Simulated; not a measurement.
# Fe2O2Cl2, PBE0: a self-consistent calculation at fixed positions

Program: an electronic-structure code (development build), plane waves with its own PAW datasets. The cell is strained, with displaced atoms. It was generated, and needn't be a real material.

## Input

Lengths are in Å, energies in eV and positions fractional. Keys for the starting density, mixing and convergence are left out.

```yaml
crystal:
  lattice:
    - [3.792695, 0.002965, -0.001121]
    - [0.006286, 8.08477, 0.014041]
    - [-0.000986, 0.005828, 3.350955]
  atoms:
    - { symbol: Fe, position: [0.969415, 0.096123, 0.498629], spin: 4.0 }
    - { symbol: Fe, position: [0.498966, 0.909618, 0.002107], spin: 4.0 }
    - { symbol: O, position: [0.998044, 0.900917, 0.023337] }
    - { symbol: O, position: [0.49871, 0.071968, 0.481508] }
    - { symbol: Cl, position: [0.987692, 0.303548, 0.04087] }
    - { symbol: Cl, position: [0.466762, 0.697703, 0.51698] }
kpoints:
  mp_grid: { grid: [5, 3, 5], shift: [0, 0, 0] }
magnetization:
  spin_polarized: true
scf:
  occupations: { method: fermi_dirac }
hamiltonian:
  pseudopotentials: { kind: paw }
  xc: pbe0
basis:
  ecutwfc: 420
```

## Result

- Free energy: -12256.0454 eV per cell, -2042.6742 eV per atom (its zero depends on the PAW datasets)
- Energy extrapolated to zero smearing: -12256.0454 eV per cell
- Valence electrons: 58
- k-points at the start of the run: 38
- Spin: collinear
- Total spin moment of the cell: about 10.0 μB

Electrons near each atom are the smooth valence density's integral over a sphere (radii in Å: Fe 1.40, O 0.95, Cl 1.28). The spheres may overlap, only waves up to 11 Å⁻¹ are summed, and the values aren't ionic charges. The spin moments are the program's own, from other spheres that don't overlap.

| Atom | Electrons | Spin moment, μB |
|---|---|---|
| Fe 1 | 15.69 | 3.76 |
| Fe 2 | 15.75 | 3.89 |
| O 3 | 5.72 | 0.47 |
| O 4 | 5.81 | 0.39 |
| Cl 5 | 6.26 | 0.22 |
| Cl 6 | 6.26 | 0.24 |

Long-wave Fourier components of the smooth valence density, as its integral over the cell times exp(-iG·r), in electrons:

| h k l | d, Å | Re | Im |
|---|---|---|---|
| 0 1 0 | 8.085 | 30.6 | 0.48 |
| 0 2 0 | 4.042 | 7.04 | 0.51 |
| 1 0 0 | 3.793 | -0.17 | 1.75 |
| 1 1 0 | 3.436 | 1.51 | -13.8 |
| 1 -1 0 | 3.432 | -3.27 | 17.7 |
| 0 0 1 | 3.351 | -0.16 | -2.13 |
| 0 1 1 | 3.099 | -1.28 | 9.21 |
| 0 1 -1 | 3.092 | 0.93 | 11.3 |
| 1 2 0 | 2.768 | -0.68 | -7.38 |
| 1 -2 0 | 2.764 | -3.45 | 9.45 |
| 0 3 0 | 2.695 | 0.68 | 0.10 |
| 0 2 1 | 2.584 | 0.38 | 28.7 |
| 0 2 -1 | 2.575 | -1.24 | 29.1 |
| 1 0 -1 | 2.512 | -7.10 | -0.17 |

This state isn't known to be the ground state. A hybrid can settle in a wrong state on a partly filled d or f shell, so these values are doubtful.
